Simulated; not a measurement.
# K2ScF6Na, r2SCAN: a self-consistent calculation at fixed positions

Program: an electronic-structure code (development build), plane waves with its own PAW datasets. The cell is disordered. It was generated, and needn't be a real material.

## Input

Lengths are in Å, energies in eV and positions fractional. Keys for the starting density, mixing and convergence are left out.

```yaml
crystal:
  lattice:
    - [5.487935, 0.577521, -0.036172]
    - [-0.051288, 6.298216, -0.171024]
    - [-0.701028, -0.419266, 4.905065]
  atoms:
    - { symbol: K, position: [0.53382, 0.946045, 0.709048] }
    - { symbol: K, position: [0.309341, 0.456638, 0.398895] }
    - { symbol: Sc, position: [0.967742, 0.288862, 0.816459] }
    - { symbol: F, position: [0.001196, 0.858645, 0.65727] }
    - { symbol: F, position: [0.750903, 0.601858, 0.441737] }
    - { symbol: F, position: [0.836072, 0.634144, 0.024405] }
    - { symbol: F, position: [0.540373, 0.354551, 0.872684] }
    - { symbol: F, position: [0.670559, 0.133632, 0.197318] }
    - { symbol: F, position: [0.405388, 0.713529, 0.058426] }
    - { symbol: Na, position: [0.059272, 0.932926, 0.212919] }
kpoints:
  mp_grid: { grid: [4, 3, 4], shift: [0.5, 0.0, 0.0] }
magnetization:
  spin_polarized: false
scf:
  occupations: { method: gaussian, width: 0.0126 }
  lower_state_search: "off"
hamiltonian:
  pseudopotentials: { kind: paw }
  xc: r2scan
basis:
  ecutwfc: 500
```

## Result

- Free energy: -11575.4617 eV per cell, -1157.5462 eV per atom (its zero depends on the PAW datasets)
- Energy extrapolated to zero smearing: -11575.4617 eV per cell
- Valence electrons: 80
- k-points at the start of the run: 24
- Spin: not polarised

Electrons near each atom are the smooth valence density's integral over a sphere (radii in Å: K 1.40, Sc 1.40, F 0.96, Na 1.40). The spheres may overlap, only waves up to 11 Å⁻¹ are summed, and the values aren't ionic charges.

| Atom | Electrons |
|---|---|
| K 1 | 7.87 |
| K 2 | 7.84 |
| Sc 3 | 8.94 |
| F 4 | 6.63 |
| F 5 | 6.59 |
| F 6 | 6.60 |
| F 7 | 6.64 |
| F 8 | 6.65 |
| F 9 | 6.65 |
| Na 10 | 8.28 |

Long-wave Fourier components of the smooth valence density, as its integral over the cell times exp(-iG·r), in electrons:

| h k l | d, Å | Re | Im |
|---|---|---|---|
| 0 1 0 | 6.242 | -1.82 | 5.98 |
| 1 0 0 | 5.433 | 0.81 | 10.1 |
| 0 0 1 | 4.889 | 7.45 | 0.81 |
| 1 1 0 | 4.273 | 7.40 | 2.65 |
| 0 1 -1 | 4.043 | -5.91 | -2.81 |
| 1 -1 0 | 3.943 | 3.62 | -4.79 |
| 1 0 -1 | 3.932 | 0.23 | 2.72 |
| 0 1 1 | 3.680 | 5.49 | -1.56 |
| 1 1 -1 | 3.552 | -0.28 | 2.00 |
| 1 0 1 | 3.396 | -4.83 | 3.27 |
| 1 -1 -1 | 3.139 | -5.29 | 4.45 |
| 0 2 0 | 3.121 | 0.35 | 6.02 |
| 1 -1 1 | 3.003 | -8.76 | -3.73 |
| 1 1 1 | 2.962 | 11.0 | -11.9 |

This state isn't known to be the ground state.
